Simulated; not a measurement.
# Yb4Pt4, PBE: a self-consistent calculation at fixed positions

Program: an electronic-structure code (development build), plane waves with its own PAW datasets. The cell matches entry 1523928 of the Crystallography Open Database, at 0.970 times its volume per atom.

## Input

Lengths are in Å, energies in eV and positions fractional. Keys for the starting density, mixing and convergence are left out.

```yaml
crystal:
  lattice:
    - [6.73717099, 0.0, 0.0]
    - [0.0, 4.37198341, 0.0]
    - [0.0, 0.0, 5.43725835]
  atoms:
    - { symbol: Yb, position: [0.185, 0.25, 0.144], spin: 1.0 }
    - { symbol: Yb, position: [0.315, 0.75, 0.644], spin: 1.0 }
    - { symbol: Yb, position: [0.685, 0.25, 0.356], spin: 1.0 }
    - { symbol: Yb, position: [0.815, 0.75, 0.856], spin: 1.0 }
    - { symbol: Pt, position: [0.04, 0.25, 0.653] }
    - { symbol: Pt, position: [0.46, 0.75, 0.153] }
    - { symbol: Pt, position: [0.54, 0.25, 0.847] }
    - { symbol: Pt, position: [0.96, 0.75, 0.347] }
kpoints:
  mp_grid: { grid: [3, 4, 4], shift: [0.0, 0.0, 0.5] }
magnetization:
  spin_polarized: true
scf:
  occupations: { method: fermi_dirac }
hamiltonian:
  pseudopotentials: { kind: paw }
  xc: pbe
basis:
  ecutwfc: 420
```

## Result

- Free energy: -105279.9585 eV per cell, -13159.9948 eV per atom (its zero depends on the PAW datasets)
- Energy extrapolated to zero smearing: -105279.6650 eV per cell
- Valence electrons: 168
- k-points at the start of the run: 12
- Spin: collinear
- Total spin moment of the cell: about 0.7 μB

Electrons near each atom are the smooth valence density's integral over a sphere (radii in Å: Yb 1.40, Pt 1.40). The spheres may overlap, only waves up to 11 Å⁻¹ are summed, and the values aren't ionic charges. The spin moments are the program's own, from other spheres that don't overlap.

| Atom | Electrons | Spin moment, μB |
|---|---|---|
| Yb 1 | 22.22 | 0.15 |
| Yb 2 | 22.22 | 0.15 |
| Yb 3 | 22.22 | 0.15 |
| Yb 4 | 22.22 | 0.15 |
| Pt 5 | 17.14 | 0.01 |
| Pt 6 | 17.14 | 0.01 |
| Pt 7 | 17.14 | 0.01 |
| Pt 8 | 17.14 | 0.01 |

Long-wave Fourier components of the smooth valence density, as its integral over the cell times exp(-iG·r), in electrons:

| h k l | d, Å | Re | Im |
|---|---|---|---|
| 1 0 1 | 4.231 | -11.7 | 0.00 |
| 1 0 -1 | 4.231 | -11.7 | 0.00 |
| 0 1 1 | 3.407 | -15.5 | 0.00 |
| 0 1 -1 | 3.407 | 15.5 | 0.00 |
| 2 0 0 | 3.369 | -5.87 | 0.00 |
| 1 1 1 | 3.041 | -31.3 | 0.00 |
| 1 1 -1 | 3.041 | -31.3 | 0.00 |
| 1 -1 1 | 3.041 | 31.3 | 0.00 |
| 1 -1 -1 | 3.041 | 31.3 | 0.00 |
| 2 0 1 | 2.864 | -20.1 | 0.00 |
| 2 0 -1 | 2.864 | 20.1 | 0.00 |
| 0 0 2 | 2.719 | -28.4 | 0.00 |
| 2 1 0 | 2.668 | -63.0 | 0.00 |
| 2 -1 0 | 2.668 | 63.0 | 0.00 |

This state isn't known to be the ground state.
